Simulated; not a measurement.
# TbO6C3H3, a composed functional: a self-consistent calculation at fixed positions

Program: an electronic-structure code (development build), plane waves with its own PAW datasets. The cell is a known structure type with other elements put in, then strained and with its atoms displaced. It was generated, and needn't be a real material.

## Input

Lengths are in Å, energies in eV and positions fractional. Keys for the starting density, mixing and convergence are left out.

```yaml
crystal:
  lattice:
    - [5.293969, 3.098476, 1.327703]
    - [-5.313571, 3.139621, 1.311468]
    - [0.025831, -6.273524, 1.399565]
  atoms:
    - { symbol: Tb, position: [0.502069, 0.494434, 0.477688] }
    - { symbol: O, position: [0.376539, 0.366562, 0.788793] }
    - { symbol: O, position: [0.756048, 0.333925, 0.362471] }
    - { symbol: O, position: [0.351329, 0.769841, 0.373018] }
    - { symbol: O, position: [0.084008, 0.055586, 0.812125] }
    - { symbol: O, position: [0.838242, 0.092521, 0.086101] }
    - { symbol: O, position: [0.097557, 0.839236, 0.077833] }
    - { symbol: C, position: [0.092955, 0.099956, 0.636796] }
    - { symbol: C, position: [0.625322, 0.09018, 0.103141] }
    - { symbol: C, position: [0.102851, 0.64274, 0.084464] }
    - { symbol: H, position: [0.873358, 0.876686, 0.354995] }
    - { symbol: H, position: [0.337284, 0.847377, 0.832864] }
    - { symbol: H, position: [0.868685, 0.379932, 0.879536] }
kpoints:
  mp_grid: { grid: [5, 5, 5], shift: [0.5, 0.5, 0.5] }
magnetization:
  spin_polarized: false
scf:
  occupations: { method: fermi_dirac }
  lower_state_search: "off"
hamiltonian:
  pseudopotentials: { kind: paw }
  xc: { exchange: { b88: 0.12, rpw86: 0.88 }, correlation: vwn5 }
basis:
  ecutwfc: 420
```

## Result

- Free energy: -14389.0406 eV per cell, -1106.8493 eV per atom (its zero depends on the PAW datasets)
- Energy extrapolated to zero smearing: -14389.0016 eV per cell
- Valence electrons: 70
- k-points at the start of the run: 63
- Spin: not polarised

Electrons near each atom are the smooth valence density's integral over a sphere (radii in Å: Tb 1.40, O 0.95, C 1.06, H 0.66). The spheres may overlap, only waves up to 11 Å⁻¹ are summed, and the values aren't ionic charges.

| Atom | Electrons |
|---|---|
| Tb 1 | 16.54 |
| O 2 | 6.02 |
| O 3 | 6.18 |
| O 4 | 5.92 |
| O 5 | 5.97 |
| O 6 | 5.83 |
| O 7 | 5.98 |
| C 8 | 5.69 |
| C 9 | 5.71 |
| C 10 | 5.54 |
| H 11 | 0.94 |
| H 12 | 0.87 |
| H 13 | 1.03 |

Long-wave Fourier components of the smooth valence density, as its integral over the cell times exp(-iG·r), in electrons:

| h k l | d, Å | Re | Im |
|---|---|---|---|
| 0 1 -1 | 5.410 | 14.1 | -0.94 |
| 1 0 -1 | 5.374 | 12.8 | -3.31 |
| 1 -1 0 | 5.304 | 12.5 | -1.94 |
| 0 0 1 | 3.733 | -4.97 | -4.95 |
| 1 0 0 | 3.690 | -5.46 | -4.15 |
| 0 1 0 | 3.687 | -3.78 | -3.99 |
| 1 1 -2 | 3.130 | 1.11 | -2.22 |
| 1 -2 1 | 3.089 | -1.96 | 4.15 |
| 2 -1 -1 | 3.069 | -4.42 | -4.38 |
| 1 -1 1 | 3.061 | -8.76 | 14.8 |
| 1 -1 -1 | 3.045 | -11.0 | -15.4 |
| 1 1 -1 | 3.036 | -10.8 | 17.2 |
| 0 2 -2 | 2.705 | 20.5 | -0.66 |
| 0 1 -2 | 2.689 | -9.53 | 14.5 |

This state isn't known to be the ground state.
